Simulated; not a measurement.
# Si4Cm4, r2SCAN +U: a self-consistent calculation at fixed positions

Program: an electronic-structure code (development build), plane waves with its own PAW datasets. The cell matches entry 1536275 of the Crystallography Open Database, at 0.982 times its volume per atom.

## Input

Lengths are in Å, energies in eV and positions fractional. Keys for the starting density, mixing and convergence are left out.

```yaml
crystal:
  lattice:
    - [5.91751651, 0.0, 0.0]
    - [0.0, 8.21932508, 0.0]
    - [0.0, 0.0, 3.89001673]
  atoms:
    - { symbol: Si, position: [0.611, 0.25, 0.028] }
    - { symbol: Si, position: [0.889, 0.75, 0.528] }
    - { symbol: Si, position: [0.111, 0.25, 0.472] }
    - { symbol: Si, position: [0.389, 0.75, 0.972] }
    - { symbol: Cm, position: [0.125, 0.25, 0.18] }
    - { symbol: Cm, position: [0.375, 0.75, 0.68] }
    - { symbol: Cm, position: [0.625, 0.25, 0.32] }
    - { symbol: Cm, position: [0.875, 0.75, 0.82] }
kpoints:
  mp_grid: { grid: [3, 3, 5], shift: [0.5, 0.5, 0.0] }
magnetization:
  spin_polarized: true
scf:
  occupations: { method: fermi_dirac, width: 0.0802 }
hamiltonian:
  pseudopotentials: { kind: paw }
  xc: r2scan
  hubbard:
    projectors: all-electron-ortho-atomic
    sites: [{ species: Cm, l: f, u_eff: 6.32 }]
basis:
  ecutwfc: 500
```

## Result

- Free energy: -67001.0713 eV per cell, -8375.1339 eV per atom (its zero depends on the PAW datasets)
- Energy extrapolated to zero smearing: -67001.0170 eV per cell
- Valence electrons: 88
- k-points at the start of the run: 23 (the crystal's symmetry wasn't imposed)
- Spin: collinear
- Total spin moment of the cell: about 0.0 μB

Electrons near each atom are the smooth valence density's integral over a sphere (radii in Å: Si 1.40, Cm 1.40). The spheres may overlap, only waves up to 11 Å⁻¹ are summed, and the values aren't ionic charges. The spin moments are the program's own, from other spheres that don't overlap.

| Atom | Electrons | Spin moment, μB |
|---|---|---|
| Si 1 | 12.98 | -0.05 |
| Si 2 | 12.98 | 0.05 |
| Si 3 | 12.98 | 0.05 |
| Si 4 | 12.98 | -0.05 |
| Cm 5 | 17.49 | 2.06 |
| Cm 6 | 17.49 | -2.06 |
| Cm 7 | 17.49 | -2.06 |
| Cm 8 | 17.49 | 2.06 |

Long-wave Fourier components of the smooth valence density, as its integral over the cell times exp(-iG·r), in electrons:

| h k l | d, Å | Re | Im |
|---|---|---|---|
| 0 2 0 | 4.110 | -60.1 | 0.00 |
| 0 1 1 | 3.516 | -43.1 | 0.00 |
| 0 1 -1 | 3.516 | 43.1 | 0.00 |
| 1 0 1 | 3.251 | 7.55 | 0.00 |
| 1 0 -1 | 3.251 | 7.55 | 0.00 |
| 1 1 1 | 3.023 | -8.20 | 0.00 |
| 1 1 -1 | 3.023 | -8.20 | 0.00 |
| 1 -1 1 | 3.023 | 8.20 | 0.00 |
| 1 -1 -1 | 3.023 | 8.20 | 0.00 |
| 2 0 0 | 2.959 | 0.85 | 0.00 |
| 2 1 0 | 2.784 | -40.9 | 0.00 |
| 2 -1 0 | 2.784 | 40.9 | 0.00 |
| 1 2 1 | 2.550 | -7.35 | 0.00 |
| 1 2 -1 | 2.550 | -7.35 | 0.00 |

This state isn't known to be the ground state. An open f shell has many self-consistent states, and a run often ends in a higher one.
